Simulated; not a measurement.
# SrPt3Al2, r2SCAN: a self-consistent calculation at fixed positions

Program: an electronic-structure code (development build), plane waves with its own PAW datasets. The cell is strained, with displaced atoms. It was generated, and needn't be a real material.

## Input

Lengths are in Å, energies in eV and positions fractional. Keys for the starting density, mixing and convergence are left out.

```yaml
crystal:
  lattice:
    - [5.811148, 0.005684, 0.038995]
    - [-2.900651, 4.929673, -0.064336]
    - [0.026813, -0.035601, 3.936243]
  atoms:
    - { symbol: Sr, position: [0.020403, 0.968205, 0.05455] }
    - { symbol: Pt, position: [0.489876, 0.019462, 0.468264] }
    - { symbol: Pt, position: [0.537765, 0.522158, 0.517759] }
    - { symbol: Pt, position: [0.005227, 0.449774, 0.567258] }
    - { symbol: Al, position: [0.709497, 0.384377, 0.062781] }
    - { symbol: Al, position: [0.280785, 0.655919, 0.025206] }
kpoints:
  mp_grid: { grid: [4, 4, 5], shift: [0.0, 0.5, 0.5] }
magnetization:
  spin_polarized: false
scf:
  occupations: { method: fermi_dirac }
  lower_state_search: "off"
hamiltonian:
  pseudopotentials: { kind: paw }
  xc: r2scan
basis:
  ecutwfc: 500
```

## Result

- Free energy: -42251.2433 eV per cell, -7041.8739 eV per atom (its zero depends on the PAW datasets)
- Energy extrapolated to zero smearing: -42251.2023 eV per cell
- Valence electrons: 70
- k-points at the start of the run: 40
- Spin: not polarised

Electrons near each atom are the smooth valence density's integral over a sphere (radii in Å: Sr 1.40, Pt 1.40, Al 1.40). The spheres may overlap, only waves up to 11 Å⁻¹ are summed, and the values aren't ionic charges.

| Atom | Electrons |
|---|---|
| Sr 1 | 8.10 |
| Pt 2 | 17.09 |
| Pt 3 | 17.07 |
| Pt 4 | 17.23 |
| Al 5 | 2.66 |
| Al 6 | 2.53 |

Long-wave Fourier components of the smooth valence density, as its integral over the cell times exp(-iG·r), in electrons:

| h k l | d, Å | Re | Im |
|---|---|---|---|
| 1 0 0 | 5.011 | -8.10 | 1.13 |
| 1 -1 0 | 5.002 | -8.98 | -1.76 |
| 0 1 0 | 4.932 | -9.22 | -2.66 |
| 0 0 1 | 3.936 | -30.6 | 1.58 |
| 1 -1 1 | 3.125 | 10.4 | -4.14 |
| 0 1 -1 | 3.104 | 12.3 | 13.2 |
| 1 0 1 | 3.099 | 15.5 | 2.02 |
| 1 0 -1 | 3.091 | 16.1 | -6.40 |
| 1 -1 -1 | 3.062 | 15.3 | 0.39 |
| 0 1 1 | 3.049 | 14.6 | -5.23 |
| 2 -1 0 | 2.905 | -4.93 | 8.35 |
| 1 1 0 | 2.864 | -5.87 | -5.89 |
| 1 -2 0 | 2.859 | -7.71 | -11.8 |
| 2 0 0 | 2.506 | 28.9 | -4.53 |

This state isn't known to be the ground state.
